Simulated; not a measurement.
# Mg2Lu2N4, a composed functional: a self-consistent calculation at fixed positions

Program: an electronic-structure code (development build), plane waves with its own PAW datasets. The cell is a known structure type with other elements put in, at an estimated volume. It was generated, and needn't be a real material.

## Input

Lengths are in Å, energies in eV and positions fractional. Keys for the starting density, mixing and convergence are left out.

```yaml
crystal:
  lattice:
    - [3.072643, 0.0, 0.0]
    - [-1.536316, 2.660991, 0.0]
    - [0.0, 0.0, 11.136856]
  atoms:
    - { symbol: Mg, position: [0.0, 0.0, 0.0] }
    - { symbol: Mg, position: [0.0, 0.0, 0.5] }
    - { symbol: Lu, position: [0.33333, 0.66667, 0.75] }
    - { symbol: Lu, position: [0.66666, 0.33333, 0.25] }
    - { symbol: "N", position: [0.33333, 0.66667, 0.1384] }
    - { symbol: "N", position: [0.66666, 0.33333, 0.6384] }
    - { symbol: "N", position: [0.33333, 0.66667, 0.3616] }
    - { symbol: "N", position: [0.66667, 0.33334, 0.8616] }
kpoints:
  mp_grid: { grid: [7, 7, 2], shift: [0.0, 0.0, 0.0] }
magnetization:
  spin_polarized: false
scf:
  occupations: { method: fermi_dirac }
  lower_state_search: "off"
hamiltonian:
  pseudopotentials: { kind: paw }
  xc: { exchange: { rpw86: 0.62, slater: 0.38 }, correlation: lda }
basis:
  ecutwfc: 420
```

## Result

- Free energy: -34883.8934 eV per cell, -4360.4867 eV per atom (its zero depends on the PAW datasets)
- Energy extrapolated to zero smearing: -34883.7862 eV per cell
- Valence electrons: 90
- k-points at the start of the run: 16
- Spin: not polarised

Electrons near each atom are the smooth valence density's integral over a sphere (radii in Å: Mg 1.40, Lu 1.40, N 1.02). The spheres may overlap, only waves up to 11 Å⁻¹ are summed, and the values aren't ionic charges.

| Atom | Electrons |
|---|---|
| Mg 1 | 9.13 |
| Mg 2 | 9.13 |
| Lu 3 | 23.76 |
| Lu 4 | 23.76 |
| N 5 | 4.97 |
| N 6 | 4.97 |
| N 7 | 4.97 |
| N 8 | 4.97 |

Long-wave Fourier components of the smooth valence density, as its integral over the cell times exp(-iG·r), in electrons:

| h k l | d, Å | Re | Im |
|---|---|---|---|
| 0 0 2 | 5.568 | -29.5 | 0.00 |
| 0 0 4 | 2.784 | 34.0 | 0.00 |
| 0 1 0 | 2.661 | -8.91 | 0.00 |
| 1 -1 0 | 2.661 | -8.91 | 0.00 |
| 1 0 0 | 2.661 | -8.91 | 0.00 |
| 0 1 1 | 2.588 | -19.1 | 0.00 |
| 0 1 -1 | 2.588 | 19.1 | 0.00 |
| 1 -1 1 | 2.588 | -19.1 | 0.00 |
| 1 -1 -1 | 2.588 | 19.1 | 0.00 |
| 1 0 1 | 2.588 | 19.1 | 0.00 |
| 1 0 -1 | 2.588 | -19.1 | 0.00 |
| 0 1 2 | 2.401 | 28.7 | 0.00 |
| 0 1 -2 | 2.401 | 28.7 | 0.00 |
| 1 -1 2 | 2.401 | 28.7 | 0.00 |

This state isn't known to be the ground state.
